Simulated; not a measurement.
# Ca4Ga4Pt4, PBE: a self-consistent calculation at fixed positions

Program: an electronic-structure code (development build), plane waves with its own PAW datasets. The cell is a slab in vacuum. It was generated, and needn't be a real material.

## Input

Lengths are in Å, energies in eV and positions fractional. Keys for the starting density, mixing and convergence are left out.

```yaml
crystal:
  lattice:
    - [7.147633, 0.0, 0.0]
    - [-0.047965, 4.421153, 0.0]
    - [0.0, 0.0, 15.31038]
  atoms:
    - { symbol: Ca, position: [0.02159, 0.207045, 0.023181] }
    - { symbol: Ca, position: [0.492725, 0.733854, 0.271617] }
    - { symbol: Ca, position: [0.516705, 0.232407, 0.075056] }
    - { symbol: Ca, position: [0.953834, 0.740266, 0.322905] }
    - { symbol: Ga, position: [0.155419, 0.222169, 0.208268] }
    - { symbol: Ga, position: [0.314175, 0.771052, 0.462016] }
    - { symbol: Ga, position: [0.653723, 0.257597, 0.383899] }
    - { symbol: Ga, position: [0.827806, 0.755917, 0.136986] }
    - { symbol: Pt, position: [0.286452, 0.246132, 0.385545] }
    - { symbol: Pt, position: [0.183611, 0.758568, 0.121577] }
    - { symbol: Pt, position: [0.788556, 0.208538, 0.213456] }
    - { symbol: Pt, position: [0.703393, 0.739775, 0.47324] }
kpoints:
  mp_grid: { grid: [3, 4, 1], shift: [0.0, 0.5, 0.0] }
magnetization:
  spin_polarized: false
scf:
  occupations: { method: fermi_dirac }
  lower_state_search: "off"
hamiltonian:
  pseudopotentials: { kind: paw }
  xc: pbe
basis:
  ecutwfc: 420
```

## Result

- Free energy: -72497.0533 eV per cell, -6041.4211 eV per atom (its zero depends on the PAW datasets)
- Energy extrapolated to zero smearing: -72496.9574 eV per cell
- Valence electrons: 164
- k-points at the start of the run: 6
- Spin: not polarised

Electrons near each atom are the smooth valence density's integral over a sphere (radii in Å: Ca 1.40, Ga 1.40, Pt 1.40). The spheres may overlap, only waves up to 11 Å⁻¹ are summed, and the values aren't ionic charges.

| Atom | Electrons |
|---|---|
| Ca 1 | 8.49 |
| Ca 2 | 8.48 |
| Ca 3 | 8.41 |
| Ca 4 | 8.52 |
| Ga 5 | 12.12 |
| Ga 6 | 11.94 |
| Ga 7 | 12.02 |
| Ga 8 | 12.30 |
| Pt 9 | 16.96 |
| Pt 10 | 17.03 |
| Pt 11 | 17.11 |
| Pt 12 | 16.84 |

Long-wave Fourier components of the smooth valence density, as the integral over the cell of the density times exp(-iG·r), in electrons:

| h k l | d, Å | Re | Im |
|---|---|---|---|
| 0 0 1 | 15.310 | -11.7 | -102 |
| 0 0 2 | 7.655 | 3.17 | -3.09 |
| 1 0 0 | 7.147 | 2.61 | 2.01 |
| 1 0 1 | 6.476 | 27.8 | -10.8 |
| 1 0 -1 | 6.476 | 24.4 | 2.13 |
| 1 0 2 | 5.224 | -10.7 | -26.8 |
| 1 0 -2 | 5.224 | -14.3 | 16.4 |
| 0 0 3 | 5.104 | -24.8 | -36.6 |
| 0 1 0 | 4.421 | 8.58 | 1.00 |
| 0 1 1 | 4.248 | -3.19 | -16.8 |
| 0 1 -1 | 4.248 | 12.4 | -5.27 |
| 1 0 3 | 4.153 | -16.1 | 3.26 |
| 1 0 -3 | 4.153 | 8.86 | -18.2 |
| 0 1 2 | 3.829 | 10.9 | 12.2 |

This state isn't known to be the ground state.
